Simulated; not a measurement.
# Sn2H8, a composed functional: a self-consistent calculation at fixed positions

Program: an electronic-structure code (development build), plane waves with its own PAW datasets. The cell matches entry 2104156 of the Crystallography Open Database, at 1.050 times its volume per atom.

## Input

Lengths are in Å, energies in eV and positions fractional. Keys for the starting density, mixing and convergence are left out.

```yaml
crystal:
  lattice:
    - [0.0, 4.621621, 0.0]
    - [4.509542, -2.31081, 0.0]
    - [-0.155689, 2.31081, -7.76223]
  atoms:
    - { symbol: Sn, position: [0.9258, 0.75, 0.75] }
    - { symbol: Sn, position: [0.0742, 0.25, 0.25] }
    - { symbol: H, position: [0.9698, 0.4509, 0.8035] }
    - { symbol: H, position: [0.3224, 0.0491, 0.6965] }
    - { symbol: H, position: [0.0302, 0.5491, 0.1965] }
    - { symbol: H, position: [0.6776, 0.9509, 0.3035] }
    - { symbol: H, position: [0.7493, 0.6467, 0.5765] }
    - { symbol: H, position: [0.6791, 0.8533, 0.9235] }
    - { symbol: H, position: [0.2507, 0.3533, 0.4235] }
    - { symbol: H, position: [0.3209, 0.1467, 0.0765] }
kpoints:
  mp_grid: { grid: [5, 4, 3], shift: [0.5, 0.5, 0.0] }
magnetization:
  spin_polarized: false
scf:
  occupations: { method: fermi_dirac }
  lower_state_search: "off"
hamiltonian:
  pseudopotentials: { kind: paw }
  xc:
    exchange: { pbe: { weight: 1.0, kappa: 1.234, mu: 0.1648 } }
    correlation: pbe
basis:
  ecutwfc: 420
```

## Result

- Free energy: -12084.4741 eV per cell, -1208.4474 eV per atom (its zero depends on the PAW datasets)
- Energy extrapolated to zero smearing: -12084.4741 eV per cell
- Valence electrons: 36
- k-points at the start of the run: 30
- Spin: not polarised

Electrons near each atom are the smooth valence density's integral over a sphere (radii in Å: Sn 1.40, H 0.66). The spheres may overlap, only waves up to 11 Å⁻¹ are summed, and the values aren't ionic charges.

| Atom | Electrons |
|---|---|
| Sn 1 | 12.55 |
| Sn 2 | 12.55 |
| H 3 | 0.64 |
| H 4 | 0.64 |
| H 5 | 0.64 |
| H 6 | 0.64 |
| H 7 | 0.65 |
| H 8 | 0.65 |
| H 9 | 0.65 |
| H 10 | 0.65 |

Long-wave Fourier components of the smooth valence density, as its integral over the cell times exp(-iG·r), in electrons:

| h k l | d, Å | Re | Im |
|---|---|---|---|
| 1 -1 1 | 3.985 | 18.0 | 0.00 |
| 1 0 0 | 3.985 | 18.0 | 0.00 |
| 1 0 1 | 3.967 | -9.10 | 0.00 |
| 1 -1 0 | 3.967 | 9.10 | 0.00 |
| 0 1 -1 | 3.933 | 20.7 | 0.00 |
| 0 0 2 | 3.881 | -20.3 | 0.00 |
| 0 1 1 | 3.865 | -19.2 | 0.00 |
| 1 -1 2 | 3.234 | -8.21 | 0.00 |
| 1 0 -1 | 3.234 | 8.21 | 0.00 |
| 1 0 2 | 3.205 | -17.2 | 0.00 |
| 1 -1 -1 | 3.205 | -17.2 | 0.00 |
| 1 1 0 | 2.494 | -10.3 | 0.00 |
| 1 -2 1 | 2.494 | 10.3 | 0.00 |
| 1 0 -2 | 2.489 | -12.2 | 0.00 |

This state isn't known to be the ground state.
